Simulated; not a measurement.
# Na4Li12, r2SCAN: a self-consistent calculation at fixed positions

Program: an electronic-structure code (development build), plane waves with its own PAW datasets. The cell is a slab in vacuum. It was generated, and needn't be a real material.

## Input

Lengths are in Å, energies in eV and positions fractional. Keys for the starting density, mixing and convergence are left out.

```yaml
crystal:
  lattice:
    - [4.479018, 0.0, 0.0]
    - [2.227898, -3.769916, 0.0]
    - [0.0, 0.0, 30.27739558]
  atoms:
    - { symbol: Na, position: [0.218117, 0.193584, 0.339416] }
    - { symbol: Na, position: [0.568299, 0.524045, 0.45647377] }
    - { symbol: Na, position: [0.918959, 0.85659, 0.57470274] }
    - { symbol: Na, position: [0.271766, 0.183476, 0.69466892] }
    - { symbol: Li, position: [0.55328, 0.549086, 0.28073749] }
    - { symbol: Li, position: [0.920906, 0.853566, 0.39790446] }
    - { symbol: Li, position: [0.240957, 0.210985, 0.51508393] }
    - { symbol: Li, position: [0.600644, 0.550675, 0.62677166] }
    - { symbol: Li, position: [0.552754, 0.543553, 0.36817007] }
    - { symbol: Li, position: [0.918831, 0.877328, 0.48000536] }
    - { symbol: Li, position: [0.283304, 0.187629, 0.60449714] }
    - { symbol: Li, position: [0.671328, 0.50108, 0.71926251] }
    - { symbol: Li, position: [0.856003, 0.860903, 0.30657898] }
    - { symbol: Li, position: [0.220285, 0.206234, 0.43098739] }
    - { symbol: Li, position: [0.574098, 0.505131, 0.54355207] }
    - { symbol: Li, position: [0.940651, 0.838554, 0.66400008] }
kpoints:
  mp_grid: { grid: [5, 5, 1], shift: [0.0, 0.5, 0.0] }
magnetization:
  spin_polarized: false
scf:
  occupations: { method: methfessel_paxton, width: 0.2715 }
  lower_state_search: "off"
hamiltonian:
  pseudopotentials: { kind: paw }
  xc: r2scan
efield:
  axis: 3
  dipole_correction: true
basis:
  ecutwfc: 500
```

## Result

- Free energy: -8409.3696 eV per cell, -525.5856 eV per atom (its zero depends on the PAW datasets)
- Energy extrapolated to zero smearing: -8409.3745 eV per cell
- Valence electrons: 72
- k-points at the start of the run: 13
- Spin: not polarised

Electrons near each atom are the smooth valence density's integral over a sphere (radii in Å: Na 1.40, Li 1.40). The spheres may overlap, only waves up to 11 Å⁻¹ are summed, and the values aren't ionic charges.

| Atom | Electrons |
|---|---|
| Na 1 | 8.49 |
| Na 2 | 8.55 |
| Na 3 | 8.52 |
| Na 4 | 8.44 |
| Li 5 | 2.50 |
| Li 6 | 2.76 |
| Li 7 | 2.75 |
| Li 8 | 2.77 |
| Li 9 | 2.74 |
| Li 10 | 2.76 |
| Li 11 | 2.75 |
| Li 12 | 2.49 |
| Li 13 | 2.63 |
| Li 14 | 2.77 |
| Li 15 | 2.74 |
| Li 16 | 2.70 |

Long-wave Fourier components of the smooth valence density, as its integral over the cell times exp(-iG·r), in electrons:

| h k l | d, Å | Re | Im |
|---|---|---|---|
| 0 0 1 | 30.277 | -48.5 | 1.67 |
| 0 0 2 | 15.139 | 4.56 | -0.05 |
| 0 0 3 | 10.092 | 15.5 | -2.38 |
| 0 0 4 | 7.569 | -4.16 | 1.11 |
| 0 0 5 | 6.056 | -9.62 | 2.49 |
| 0 0 6 | 5.046 | 4.35 | -1.60 |
| 0 0 7 | 4.325 | 10.7 | -6.66 |
| 1 0 0 | 3.856 | -1.19 | -4.26 |
| 1 1 0 | 3.846 | -3.63 | -3.28 |
| 1 0 1 | 3.825 | 0.62 | 2.17 |
| 1 0 -1 | 3.825 | -0.05 | -1.64 |
| 1 1 1 | 3.815 | -4.13 | -3.05 |
| 1 1 -1 | 3.815 | 1.97 | 3.21 |
| 0 0 8 | 3.785 | -15.9 | 15.5 |

This state isn't known to be the ground state.
